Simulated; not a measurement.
# PrO2H2, r2SCAN: a self-consistent calculation at fixed positions

Program: an electronic-structure code (development build), plane waves with its own PAW datasets. The system is an isolated atom, molecule or cluster in a periodic box.

## Input

Lengths are in Å, energies in eV and positions fractional. Keys for the starting density, mixing and convergence are left out.

```yaml
crystal:
  lattice:
    - [14.266806, 0.0, 0.0]
    - [0.0, 13.790906, 0.0]
    - [0.0, 0.0, 13.384855]
  atoms:
    - { symbol: Pr, position: [0.523037045, 0.408489959, 0.590218561] }
    - { symbol: O, position: [0.615550584, 0.557775234, 0.556173283] }
    - { symbol: H, position: [0.590350514, 0.602283904, 0.487591717] }
    - { symbol: O, position: [0.384449416, 0.397716096, 0.472133022] }
    - { symbol: H, position: [0.386483751, 0.442067795, 0.409781439] }
kpoints:
  mp_grid: { grid: [1, 1, 1], shift: [0.0, 0.0, 0.0] }
magnetization:
  spin_polarized: false
scf:
  occupations: { method: fermi_dirac }
hamiltonian:
  pseudopotentials: { kind: paw }
  xc: r2scan
basis:
  ecutwfc: 500
```

## Result

- Free energy: -8114.1030 eV per cell, -1622.8206 eV per atom (its zero depends on the PAW datasets)
- Energy extrapolated to zero smearing: -8113.8522 eV per cell
- Valence electrons: 27
- k-points at the start of the run: 1
- Spin: not polarised

Electrons near each atom are the smooth valence density's integral over a sphere (radii in Å: Pr 1.40, O 0.95, H 0.66). The spheres may overlap, only waves up to 11 Å⁻¹ are summed, and the values aren't ionic charges.

| Atom | Electrons |
|---|---|
| Pr 1 | 10.34 |
| O 2 | 5.58 |
| H 3 | 0.69 |
| O 4 | 5.69 |
| H 5 | 0.90 |

Long-wave Fourier components of the smooth valence density, as its integral over the cell times exp(-iG·r), in electrons:

| h k l | d, Å | Re | Im |
|---|---|---|---|
| 1 0 0 | 14.267 | -22.5 | 1.58 |
| 0 1 0 | 13.791 | -22.4 | -7.73 |
| 0 0 1 | 13.385 | -23.7 | 6.86 |
| 1 1 0 | 9.916 | 14.9 | 5.22 |
| 1 -1 0 | 9.916 | 22.2 | -8.80 |
| 1 0 1 | 9.761 | 16.3 | -7.49 |
| 1 0 -1 | 9.761 | 22.9 | 5.27 |
| 0 1 1 | 9.605 | 21.4 | 0.77 |
| 0 1 -1 | 9.605 | 18.1 | 12.2 |
| 1 1 1 | 7.968 | -11.8 | 1.31 |
| 1 1 -1 | 7.968 | -13.6 | -10.2 |
| 1 -1 1 | 7.968 | -15.1 | 12.1 |
| 1 -1 -1 | 7.968 | -24.5 | 2.43 |
| 2 0 0 | 7.133 | 11.8 | -2.88 |

This state isn't known to be the ground state.
